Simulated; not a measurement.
# Tb4As4, PBE +U: a self-consistent calculation at fixed positions

Program: an electronic-structure code (development build), plane waves with its own PAW datasets. The cell is a slab in vacuum. It was generated, and needn't be a real material.

## Input

Lengths are in Å, energies in eV and positions fractional. Keys for the starting density, mixing and convergence are left out.

```yaml
crystal:
  lattice:
    - [3.924974, 0.0, 0.0]
    - [1.919863, -3.531768, 0.0]
    - [0.0, 0.0, 29.24066092]
  atoms:
    - { symbol: Tb, position: [0.875415, 0.711091, 0.34999046], spin: 6.0 }
    - { symbol: Tb, position: [0.104759, 0.095092, 0.47073226], spin: 6.0 }
    - { symbol: Tb, position: [0.459855, 0.499335, 0.5855526], spin: 6.0 }
    - { symbol: Tb, position: [0.905428, 0.770438, 0.7093089], spin: 6.0 }
    - { symbol: As, position: [0.080421, 0.096614, 0.2906911] }
    - { symbol: As, position: [0.415032, 0.478262, 0.40611508] }
    - { symbol: As, position: [0.864693, 0.716662, 0.52946676] }
    - { symbol: As, position: [0.227681, 0.117218, 0.64839985] }
kpoints:
  mp_grid: { grid: [5, 5, 1], shift: [0.0, 0.0, 0.0] }
magnetization:
  spin_polarized: true
scf:
  occupations: { method: fermi_dirac, width: 0.1219 }
hamiltonian:
  pseudopotentials: { kind: paw }
  xc: pbe
  hubbard:
    projectors: all-electron-ortho-atomic
    sites: [{ species: Tb, l: f, u_eff: 6.77 }]
efield:
  axis: 3
  dipole_correction: true
basis:
  ecutwfc: 420
```

## Result

- Free energy: -59204.5247 eV per cell, -7400.5656 eV per atom (its zero depends on the PAW datasets)
- Energy extrapolated to zero smearing: -59204.3962 eV per cell
- Valence electrons: 136
- k-points at the start of the run: 13
- Spin: collinear
- Total spin moment of the cell: about 25.8 μB

Electrons near each atom are the smooth valence density's integral over a sphere (radii in Å: Tb 1.40, As 1.40). The spheres may overlap, only waves up to 11 Å⁻¹ are summed, and the values aren't ionic charges. The spin moments are the program's own, from other spheres that don't overlap.

| Atom | Electrons | Spin moment, μB |
|---|---|---|
| Tb 1 | 16.88 | 6.00 |
| Tb 2 | 16.70 | 6.02 |
| Tb 3 | 16.79 | 6.01 |
| Tb 4 | 16.60 | 6.27 |
| As 5 | 13.84 | 0.20 |
| As 6 | 14.31 | -0.04 |
| As 7 | 14.39 | -0.05 |
| As 8 | 14.22 | -0.06 |

Long-wave Fourier components of the smooth valence density, as its integral over the cell times exp(-iG·r), in electrons:

| h k l | d, Å | Re | Im |
|---|---|---|---|
| 0 0 1 | 29.241 | -90.3 | 1.17 |
| 0 0 2 | 14.620 | 6.45 | 0.27 |
| 0 0 3 | 9.747 | 29.0 | -1.14 |
| 0 0 4 | 7.310 | -5.66 | -1.96 |
| 0 0 5 | 5.848 | -17.7 | 5.89 |
| 0 0 6 | 4.873 | 6.86 | -4.95 |
| 0 0 7 | 4.177 | 11.2 | -0.90 |
| 0 0 8 | 3.655 | -5.74 | 6.03 |
| 0 1 0 | 3.532 | 0.14 | 13.5 |
| 0 1 1 | 3.506 | 0.01 | -7.69 |
| 0 1 -1 | 3.506 | 12.6 | -6.01 |
| 1 0 0 | 3.448 | 26.1 | -8.50 |
| 0 1 2 | 3.433 | -14.9 | -5.67 |
| 0 1 -2 | 3.433 | -11.4 | -2.68 |

A later search on this cell and these settings reached a lower state, so the state above isn't the ground state. An open f shell has many self-consistent states, and a run often ends in a higher one.
